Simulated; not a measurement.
# Cu8BaAs4, PBE: a self-consistent calculation at fixed positions

Program: an electronic-structure code (development build), plane waves with its own PAW datasets. The cell is strained, with displaced atoms. It was generated, and needn't be a real material.

## Input

Lengths are in Å, energies in eV and positions fractional. Keys for the starting density, mixing and convergence are left out.

```yaml
crystal:
  lattice:
    - [0.01504, 0.016279, 4.023189]
    - [5.198484, -5.250675, 2.009962]
    - [5.180995, 5.248225, -1.970345]
  atoms:
    - { symbol: Cu, position: [0.373158, 0.635349, 0.391796] }
    - { symbol: Cu, position: [0.018639, 0.616298, 0.661842] }
    - { symbol: Cu, position: [0.634156, 0.374911, 0.607495] }
    - { symbol: Cu, position: [0.966966, 0.394469, 0.372887] }
    - { symbol: Cu, position: [0.627575, 0.567971, 0.8962] }
    - { symbol: Cu, position: [0.21376, 0.099258, 0.532291] }
    - { symbol: Cu, position: [0.320914, 0.436921, 0.111069] }
    - { symbol: Cu, position: [0.807978, 0.883278, 0.467435] }
    - { symbol: Ba, position: [0.993097, 0.006826, 0.986553] }
    - { symbol: As, position: [0.448916, 0.822273, 0.671426] }
    - { symbol: As, position: [0.265771, 0.322767, 0.810803] }
    - { symbol: As, position: [0.533994, 0.188462, 0.316192] }
    - { symbol: As, position: [0.766266, 0.664111, 0.19523] }
kpoints:
  mp_grid: { grid: [5, 3, 3], shift: [0.5, 0.5, 0.5] }
magnetization:
  spin_polarized: false
scf:
  occupations: { method: fermi_dirac }
  lower_state_search: "off"
hamiltonian:
  pseudopotentials: { kind: paw }
  xc: pbe
basis:
  ecutwfc: 420
```

## Result

- Free energy: -78377.9922 eV per cell, -6029.0763 eV per atom (its zero depends on the PAW datasets)
- Energy extrapolated to zero smearing: -78377.9128 eV per cell
- Valence electrons: 222
- k-points at the start of the run: 23
- Spin: not polarised

Electrons near each atom are the smooth valence density's integral over a sphere (radii in Å: Cu 1.40, Ba 1.40, As 1.40). The spheres may overlap, only waves up to 11 Å⁻¹ are summed, and the values aren't ionic charges.

| Atom | Electrons |
|---|---|
| Cu 1 | 18.71 |
| Cu 2 | 18.72 |
| Cu 3 | 18.68 |
| Cu 4 | 18.72 |
| Cu 5 | 18.65 |
| Cu 6 | 18.65 |
| Cu 7 | 18.67 |
| Cu 8 | 18.68 |
| Ba 9 | 7.33 |
| As 10 | 14.34 |
| As 11 | 14.25 |
| As 12 | 14.22 |
| As 13 | 14.29 |

Long-wave Fourier components of the smooth valence density, as its integral over the cell times exp(-iG·r), in electrons:

| h k l | d, Å | Re | Im |
|---|---|---|---|
| 0 1 0 | 7.389 | -51.3 | 2.50 |
| 0 0 1 | 7.385 | -51.7 | 1.71 |
| 0 1 -1 | 5.258 | -13.0 | -2.93 |
| 0 1 1 | 5.190 | -24.5 | -0.29 |
| 1 0 0 | 3.768 | -16.2 | -2.60 |
| 1 1 0 | 3.761 | -13.6 | 0.18 |
| 1 1 -1 | 3.747 | -13.0 | 2.51 |
| 1 0 -1 | 3.742 | -17.0 | -1.33 |
| 0 2 0 | 3.694 | 8.88 | -0.56 |
| 0 0 2 | 3.692 | 8.94 | 1.78 |
| 0 2 -1 | 3.321 | 20.5 | -5.44 |
| 0 1 -2 | 3.320 | 17.5 | -0.25 |
| 0 2 1 | 3.287 | 7.17 | -5.22 |
| 0 1 2 | 3.286 | 27.7 | -2.48 |

This state isn't known to be the ground state.
